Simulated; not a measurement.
# Cl4Os, a composed functional +U: a self-consistent calculation at fixed positions

Program: an electronic-structure code (development build), plane waves with its own PAW datasets. The cell is a slab in vacuum. It was generated, and needn't be a real material.

## Input

Lengths are in Å, energies in eV and positions fractional. Keys for the starting density, mixing and convergence are left out.

```yaml
crystal:
  lattice:
    - [3.695748, 0.0, 0.0]
    - [-0.109803, -5.757569, 0.0]
    - [0.0, 0.0, 21.56299329]
  atoms:
    - { symbol: Cl, position: [0.500162, 0.80271, 0.39419388] }
    - { symbol: Cl, position: [0.444511, 0.137537, 0.55654503] }
    - { symbol: Os, position: [0.966359, 0.934525, 0.60580612] }
    - { symbol: Cl, position: [0.990216, 0.285914, 0.41842161] }
    - { symbol: Cl, position: [0.983057, 0.67223, 0.52963911] }
kpoints:
  mp_grid: { grid: [5, 3, 1], shift: [0.0, 0.5, 0.0] }
magnetization:
  spin_polarized: false
scf:
  occupations: { method: fermi_dirac }
  lower_state_search: "off"
hamiltonian:
  pseudopotentials: { kind: paw }
  xc:
    exchange: { pbe: { weight: 1.0, kappa: 1.081, mu: 0.1381 } }
    correlation: pbe
  hubbard:
    projectors: atomic
    sites: [{ species: Os, l: d, u: 1.53, j: 0.62 }]
efield:
  axis: 3
  dipole_correction: true
basis:
  ecutwfc: 420
```

## Result

- Free energy: -15504.3277 eV per cell, -3100.8655 eV per atom (its zero depends on the PAW datasets)
- Energy extrapolated to zero smearing: -15504.1557 eV per cell
- Valence electrons: 44
- k-points at the start of the run: 8
- Spin: not polarised

Electrons near each atom are the smooth valence density's integral over a sphere (radii in Å: Cl 1.28, Os 1.40). The spheres may overlap, only waves up to 11 Å⁻¹ are summed, and the values aren't ionic charges.

| Atom | Electrons |
|---|---|
| Cl 1 | 5.83 |
| Cl 2 | 6.12 |
| Os 3 | 14.57 |
| Cl 4 | 5.87 |
| Cl 5 | 6.16 |

Eigenvalues of the Hubbard occupation matrices (for one spin):

- Os 3 5d: 0.50 0.56 0.87 0.89 0.90

Long-wave Fourier components of the smooth valence density, as its integral over the cell times exp(-iG·r), in electrons:

| h k l | d, Å | Re | Im |
|---|---|---|---|
| 0 0 1 | 21.563 | -37.1 | 5.66 |
| 0 0 2 | 10.781 | 19.8 | -9.25 |
| 0 0 3 | 7.188 | -0.08 | 9.81 |
| 0 1 0 | 5.758 | 13.9 | 5.94 |
| 0 1 1 | 5.563 | -12.9 | 3.27 |
| 0 1 -1 | 5.563 | -8.59 | -12.2 |
| 0 0 4 | 5.391 | -14.2 | -7.88 |
| 0 1 2 | 5.079 | 6.51 | -11.0 |
| 0 1 -2 | 5.079 | -0.70 | 13.1 |
| 0 1 3 | 4.494 | 1.66 | 13.5 |
| 0 1 -3 | 4.494 | 9.68 | -9.19 |
| 0 0 5 | 4.313 | 18.7 | 4.88 |
| 0 1 4 | 3.935 | -7.68 | -9.63 |
| 0 1 -4 | 3.935 | -14.4 | 3.27 |

This state isn't known to be the ground state.
